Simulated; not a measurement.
# Ge2Fe6C2, PBE: a self-consistent calculation at fixed positions

Program: an electronic-structure code (development build), plane waves with its own PAW datasets. The cell is a known structure type with other elements put in, at an estimated volume. It was generated, and needn't be a real material.

## Input

Lengths are in Å, energies in eV and positions fractional. Keys for the starting density, mixing and convergence are left out.

```yaml
crystal:
  lattice:
    - [0.0, 5.20161, 0.0]
    - [5.20161, 0.0, 0.0]
    - [2.600805, 2.600805, -3.900241]
  atoms:
    - { symbol: Ge, position: [0.75, 0.25, 0.5] }
    - { symbol: Ge, position: [0.25, 0.75, 0.5] }
    - { symbol: Fe, position: [0.7, 0.2, 0.0] }
    - { symbol: Fe, position: [0.2, 0.3, 0.0] }
    - { symbol: Fe, position: [0.3, 0.8, 0.0] }
    - { symbol: Fe, position: [0.8, 0.7, 0.0] }
    - { symbol: C, position: [0.0, 0.0, 0.0] }
    - { symbol: C, position: [0.5, 0.5, 0.0] }
    - { symbol: Fe, position: [0.25, 0.25, 0.5] }
    - { symbol: Fe, position: [0.75, 0.75, 0.5] }
kpoints:
  mp_grid: { grid: [4, 4, 5], shift: [0.0, 0.0, 0.0] }
magnetization:
  spin_polarized: false
scf:
  occupations: { method: cold, width: 0.0132 }
  lower_state_search: "off"
hamiltonian:
  pseudopotentials: { kind: paw }
  xc: pbe
basis:
  ecutwfc: 420
```

## Result

- Free energy: -35974.8578 eV per cell, -3597.4858 eV per atom (its zero depends on the PAW datasets)
- Energy extrapolated to zero smearing: -35974.8577 eV per cell
- Valence electrons: 132
- k-points at the start of the run: 27
- Spin: not polarised

Electrons near each atom are the smooth valence density's integral over a sphere (radii in Å: Ge 1.40, Fe 1.40, C 1.06). The spheres may overlap, only waves up to 11 Å⁻¹ are summed, and the values aren't ionic charges.

| Atom | Electrons |
|---|---|
| Ge 1 | 13.28 |
| Ge 2 | 13.28 |
| Fe 3 | 16.60 |
| Fe 4 | 16.60 |
| Fe 5 | 16.60 |
| Fe 6 | 16.60 |
| C 7 | 4.34 |
| C 8 | 4.34 |
| Fe 9 | 16.35 |
| Fe 10 | 16.35 |

Long-wave Fourier components of the smooth valence density, as the integral over the cell of the density times exp(-iG·r), in electrons:

| h k l | d, Å | Re | Im |
|---|---|---|---|
| 0 0 1 | 3.900 | 9.82 | 0.00 |
| 1 1 1 | 3.678 | 4.61 | 0.00 |
| 1 -1 0 | 3.678 | 4.61 | 0.00 |
| 1 1 0 | 2.676 | -3.37 | 0.00 |
| 1 1 2 | 2.676 | -3.38 | 0.00 |
| 1 -1 1 | 2.676 | -3.37 | 0.00 |
| 1 -1 -1 | 2.676 | -3.37 | 0.00 |
| 0 2 1 | 2.601 | 8.66 | 0.00 |
| 2 0 1 | 2.601 | 8.66 | 0.00 |
| 1 2 1 | 2.229 | 20.8 | 0.00 |
| 1 2 2 | 2.229 | 20.8 | 0.00 |
| 1 -2 0 | 2.229 | -20.8 | 0.00 |
| 1 -2 -1 | 2.229 | -20.8 | 0.00 |
| 2 1 1 | 2.229 | -20.8 | 0.00 |

This state isn't known to be the ground state. Spin polarisation was switched off, and a magnetic state may lie much lower.
